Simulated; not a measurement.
# N6La3V2, PBE: a self-consistent calculation at fixed positions

Program: an electronic-structure code (development build), plane waves with its own PAW datasets. The cell is strained, with displaced atoms. It was generated, and needn't be a real material.

## Input

Lengths are in Å, energies in eV and positions fractional. Keys for the starting density, mixing and convergence are left out.

```yaml
crystal:
  lattice:
    - [-0.00339, 3.831414, -0.000653]
    - [3.82232, -0.00339, -0.004675]
    - [1.921566, 1.915703, -9.933951]
  atoms:
    - { symbol: "N", position: [0.916825, 0.4111, 0.176028] }
    - { symbol: "N", position: [0.404523, 0.912668, 0.170771] }
    - { symbol: "N", position: [0.094492, 0.582032, 0.819129] }
    - { symbol: "N", position: [0.586887, 0.088513, 0.824816] }
    - { symbol: La, position: [0.00188, 0.008018, 0.001897] }
    - { symbol: V, position: [0.391818, 0.390079, 0.208156] }
    - { symbol: V, position: [0.603792, 0.593292, 0.795453] }
    - { symbol: "N", position: [0.30498, 0.316528, 0.38604] }
    - { symbol: "N", position: [0.693546, 0.684417, 0.614571] }
    - { symbol: La, position: [0.801153, 0.82276, 0.362162] }
    - { symbol: La, position: [0.166087, 0.177705, 0.643229] }
kpoints:
  mp_grid: { grid: [5, 5, 2], shift: [0.5, 0.0, 0.5] }
magnetization:
  spin_polarized: false
scf:
  occupations: { method: fermi_dirac }
  lower_state_search: "off"
hamiltonian:
  pseudopotentials: { kind: paw }
  xc: pbe
basis:
  ecutwfc: 420
```

## Result

- Free energy: -26893.1401 eV per cell, -2444.8309 eV per atom (its zero depends on the PAW datasets)
- Energy extrapolated to zero smearing: -26893.1071 eV per cell
- Valence electrons: 89
- k-points at the start of the run: 25
- Spin: not polarised

Electrons near each atom are the smooth valence density's integral over a sphere (radii in Å: N 1.02, La 1.40, V 1.40). The spheres may overlap, only waves up to 11 Å⁻¹ are summed, and the values aren't ionic charges.

| Atom | Electrons |
|---|---|
| N 1 | 4.96 |
| N 2 | 4.95 |
| N 3 | 4.97 |
| N 4 | 4.97 |
| La 5 | 8.35 |
| V 6 | 13.74 |
| V 7 | 13.75 |
| N 8 | 4.93 |
| N 9 | 4.91 |
| La 10 | 8.33 |
| La 11 | 8.35 |

Long-wave Fourier components of the smooth valence density, as its integral over the cell times exp(-iG·r), in electrons:

| h k l | d, Å | Re | Im |
|---|---|---|---|
| 0 0 1 | 9.931 | 5.49 | 0.17 |
| 0 0 2 | 4.966 | -23.3 | 0.00 |
| 1 0 1 | 3.762 | -7.82 | -0.17 |
| 1 0 0 | 3.762 | -7.36 | -0.23 |
| 0 1 1 | 3.755 | -6.89 | -1.22 |
| 0 1 0 | 3.752 | -7.95 | -1.26 |
| 1 0 2 | 3.317 | 7.73 | -0.85 |
| 1 0 -1 | 3.316 | 8.85 | -0.85 |
| 0 1 2 | 3.314 | 9.24 | 0.17 |
| 0 0 3 | 3.310 | -10.4 | -0.81 |
| 0 1 -1 | 3.307 | 8.77 | 0.09 |
| 1 0 3 | 2.758 | 17.8 | 0.14 |
| 0 1 3 | 2.758 | 18.4 | -0.06 |
| 1 0 -2 | 2.757 | 18.1 | 1.73 |

This state isn't known to be the ground state.
